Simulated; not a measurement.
# Au2Se2, PBE: a self-consistent calculation at fixed positions

Program: an electronic-structure code (development build), plane waves with its own PAW datasets. The cell is a crystal's, with a point defect. It was generated, and needn't be a real material.

## Input

Lengths are in Å, energies in eV and positions fractional. Keys for the starting density, mixing and convergence are left out.

```yaml
crystal:
  lattice:
    - [0.144063, 4.775268, -0.023434]
    - [4.635586, 0.144063, -0.070339]
    - [2.47104, 2.486723, -5.603277]
  atoms:
    - { symbol: Au, position: [0.754031, 0.261711, 0.490078] }
    - { symbol: Au, position: [0.270763, 0.756363, 0.493716] }
    - { symbol: Se, position: [0.381232, 0.398282, 0.227904] }
    - { symbol: Se, position: [0.613256, 0.606063, 0.761618] }
kpoints:
  mp_grid: { grid: [4, 4, 3], shift: [0.0, 0.0, 0.0] }
magnetization:
  spin_polarized: false
scf:
  occupations: { method: fermi_dirac }
  lower_state_search: "off"
hamiltonian:
  pseudopotentials: { kind: paw }
  xc: pbe
basis:
  ecutwfc: 420
```

## Result

- Free energy: -37235.7641 eV per cell, -9308.9410 eV per atom (its zero depends on the PAW datasets)
- Energy extrapolated to zero smearing: -37235.7275 eV per cell
- Valence electrons: 70
- k-points at the start of the run: 26
- Spin: not polarised

Electrons near each atom are the smooth valence density's integral over a sphere (radii in Å: Au 1.40, Se 1.40). The spheres may overlap, only waves up to 11 Å⁻¹ are summed, and the values aren't ionic charges.

| Atom | Electrons |
|---|---|
| Au 1 | 17.65 |
| Au 2 | 17.66 |
| Se 3 | 14.83 |
| Se 4 | 14.82 |

Long-wave Fourier components of the smooth valence density, as the integral over the cell of the density times exp(-iG·r), in electrons:

| h k l | d, Å | Re | Im |
|---|---|---|---|
| 0 0 1 | 5.554 | -29.6 | -1.56 |
| 1 0 1 | 4.395 | -17.4 | -1.02 |
| 1 0 0 | 4.369 | -21.0 | -0.21 |
| 0 1 1 | 4.317 | -17.6 | -0.34 |
| 0 1 0 | 4.228 | -20.9 | 0.31 |
| 1 1 1 | 3.427 | -2.63 | 3.04 |
| 1 -1 0 | 3.224 | -2.33 | 1.22 |
| 1 1 2 | 2.953 | 23.5 | -0.73 |
| 1 0 2 | 2.937 | 10.8 | 0.99 |
| 0 1 2 | 2.934 | 14.0 | 0.72 |
| 1 0 -1 | 2.913 | 13.3 | -0.33 |
| 1 1 0 | 2.881 | 26.3 | -3.03 |
| 0 1 -1 | 2.851 | 11.5 | -0.58 |
| 1 -1 -1 | 2.806 | 22.6 | -1.59 |

This state isn't known to be the ground state.
